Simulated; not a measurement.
# Ni4N4, LDA: a self-consistent calculation at fixed positions

Program: an electronic-structure code (development build), plane waves with its own PAW datasets. The cell is a known structure type with other elements put in, at an estimated volume. It was generated, and needn't be a real material.

## Input

Lengths are in Å, energies in eV and positions fractional. Keys for the starting density, mixing and convergence are left out.

```yaml
crystal:
  lattice:
    - [2.853061, 0.0, 4.565265]
    - [-1.426531, 2.470828, 0.0]
    - [2.853061, 0.0, -4.565265]
  atoms:
    - { symbol: Ni, position: [0.166665, 0.66667, 0.166665], spin: 2, spin_axis: [-0.89332, 0.25118, -0.37266] }
    - { symbol: Ni, position: [0.666665, 0.66667, 0.666665], spin: 2, spin_axis: [0.59071, 0.29358, 0.75158] }
    - { symbol: Ni, position: [0.08333, 0.33333, 0.58333], spin: 2, spin_axis: [-0.37382, -0.54993, 0.74689] }
    - { symbol: Ni, position: [0.58333, 0.33333, 0.08333], spin: 2, spin_axis: [-0.08709, 0.00817, 0.99617] }
    - { symbol: "N", position: [0.359165, 0.66667, 0.974165] }
    - { symbol: "N", position: [0.859165, 0.66667, 0.474165] }
    - { symbol: "N", position: [0.27583, 0.33333, 0.39083] }
    - { symbol: "N", position: [0.77583, 0.33333, 0.89083] }
kpoints:
  mp_grid: { grid: [4, 7, 4], shift: [0.0, 0.5, 0.0] }
magnetization:
  noncollinear: true
  spin_orbit: false
scf:
  occupations: { method: fermi_dirac }
hamiltonian:
  pseudopotentials: { kind: paw }
  xc: lda
basis:
  ecutwfc: 420
```

## Result

- Free energy: -24584.4128 eV per cell, -3073.0516 eV per atom (its zero depends on the PAW datasets)
- Energy extrapolated to zero smearing: -24584.3464 eV per cell
- Valence electrons: 92
- k-points at the start of the run: 112
- Spin: spinor wavefunctions, with every site's spin moment under 0.01 μB

Electrons near each atom are the smooth valence density's integral over a sphere (radii in Å: Ni 1.38, N 1.02). The spheres may overlap, only waves up to 11 Å⁻¹ are summed, and the values aren't ionic charges.

| Atom | Electrons |
|---|---|
| Ni 1 | 19.82 |
| Ni 2 | 19.82 |
| Ni 3 | 19.82 |
| Ni 4 | 19.82 |
| N 5 | 5.40 |
| N 6 | 5.40 |
| N 7 | 5.40 |
| N 8 | 5.40 |

Long-wave Fourier components of the smooth valence density, as its integral over the cell times exp(-iG·r), in electrons:

| h k l | d, Å | Re | Im |
|---|---|---|---|
| 0 1 0 | 2.471 | -29.9 | 0.00 |
| 1 -1 1 | 2.471 | -29.9 | 0.00 |
| 1 0 1 | 2.471 | -29.9 | 0.00 |
| 2 0 -2 | 2.283 | 47.4 | 10.1 |
| 0 1 -2 | 2.173 | -5.44 | -32.4 |
| 1 1 -1 | 2.173 | 5.44 | 32.4 |
| 1 -1 -1 | 2.173 | -5.44 | -32.4 |
| 2 -1 0 | 2.173 | 5.44 | 32.4 |
| 0 0 2 | 2.173 | 5.44 | -32.4 |
| 2 0 0 | 2.173 | -5.44 | -32.4 |
| 1 1 -3 | 1.677 | -18.1 | -2.83 |
| 2 1 -2 | 1.677 | -18.1 | -2.83 |
| 2 -1 -2 | 1.677 | -18.1 | -2.83 |
| 3 -1 -1 | 1.677 | -18.1 | -2.83 |

This state isn't known to be the ground state.
